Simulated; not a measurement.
# TiS2Li, a composed functional: a self-consistent calculation at fixed positions

Program: an electronic-structure code (development build), plane waves with its own PAW datasets. The cell is strained, with displaced atoms. It was generated, and needn't be a real material.

## Input

Lengths are in Å, energies in eV and positions fractional. Keys for the starting density, mixing and convergence are left out.

```yaml
crystal:
  lattice:
    - [1.668289, 2.819145, -0.060086]
    - [-1.765782, 2.875432, -0.003081]
    - [-0.101979, -0.065241, 6.360195]
  atoms:
    - { symbol: Ti, position: [0.953328, 0.995175, 0.994063], spin: 1.0 }
    - { symbol: S, position: [0.359423, 0.354319, 0.236415], spin: 0.0 }
    - { symbol: S, position: [0.651324, 0.676372, 0.762852], spin: 0.0 }
    - { symbol: Li, position: [0.016772, 0.97874, 0.493323], spin: 0.0 }
kpoints:
  mp_grid: { grid: [6, 6, 3], shift: [0, 0, 0] }
magnetization:
  spin_polarized: true
scf:
  occupations: { method: cold, width: 0.0129 }
hamiltonian:
  pseudopotentials: { kind: paw }
  xc: { preset: r2scan0, exx: 0.178 }
basis:
  ecutwfc: 500
```

## Result

- Free energy: -4526.0692 eV per cell, -1131.5173 eV per atom (its zero depends on the PAW datasets)
- Energy extrapolated to zero smearing: -4526.0692 eV per cell
- Valence electrons: 27
- k-points at the start of the run: 56
- Spin: collinear
- Total spin moment of the cell: about 1.0 μB

Electrons near each atom are the smooth valence density's integral over a sphere (radii in Å: Ti 1.40, S 1.32, Li 1.40). The spheres may overlap, only waves up to 11 Å⁻¹ are summed, and the values aren't ionic charges. The spin moments are the program's own, from other spheres that don't overlap.

| Atom | Electrons | Spin moment, μB |
|---|---|---|
| Ti 1 | 11.08 | 0.71 |
| S 2 | 5.54 | 0.00 |
| S 3 | 5.58 | 0.00 |
| Li 4 | 2.83 | 0.01 |

Long-wave Fourier components of the smooth valence density, as its integral over the cell times exp(-iG·r), in electrons:

| h k l | d, Å | Re | Im |
|---|---|---|---|
| 0 0 1 | 6.356 | 8.72 | 0.27 |
| 0 0 2 | 3.178 | 3.56 | 0.71 |
| 0 1 0 | 2.984 | 6.20 | 0.75 |
| 1 0 0 | 2.895 | 5.50 | 1.96 |
| 1 1 0 | 2.846 | 6.70 | 2.51 |
| 0 1 1 | 2.719 | 0.91 | 0.53 |
| 0 1 -1 | 2.683 | 8.29 | -0.55 |
| 1 0 -1 | 2.675 | 7.80 | 1.82 |
| 1 1 -1 | 2.619 | 0.60 | 2.42 |
| 1 0 1 | 2.597 | 1.03 | 2.35 |
| 1 1 1 | 2.576 | 7.74 | 1.67 |
| 0 1 2 | 2.194 | 7.59 | 0.82 |
| 1 0 -2 | 2.183 | 8.48 | 0.75 |
| 0 1 -2 | 2.157 | 8.34 | -0.33 |

This state isn't known to be the ground state. A hybrid can settle in a wrong state on a partly filled d or f shell, so these values are doubtful.
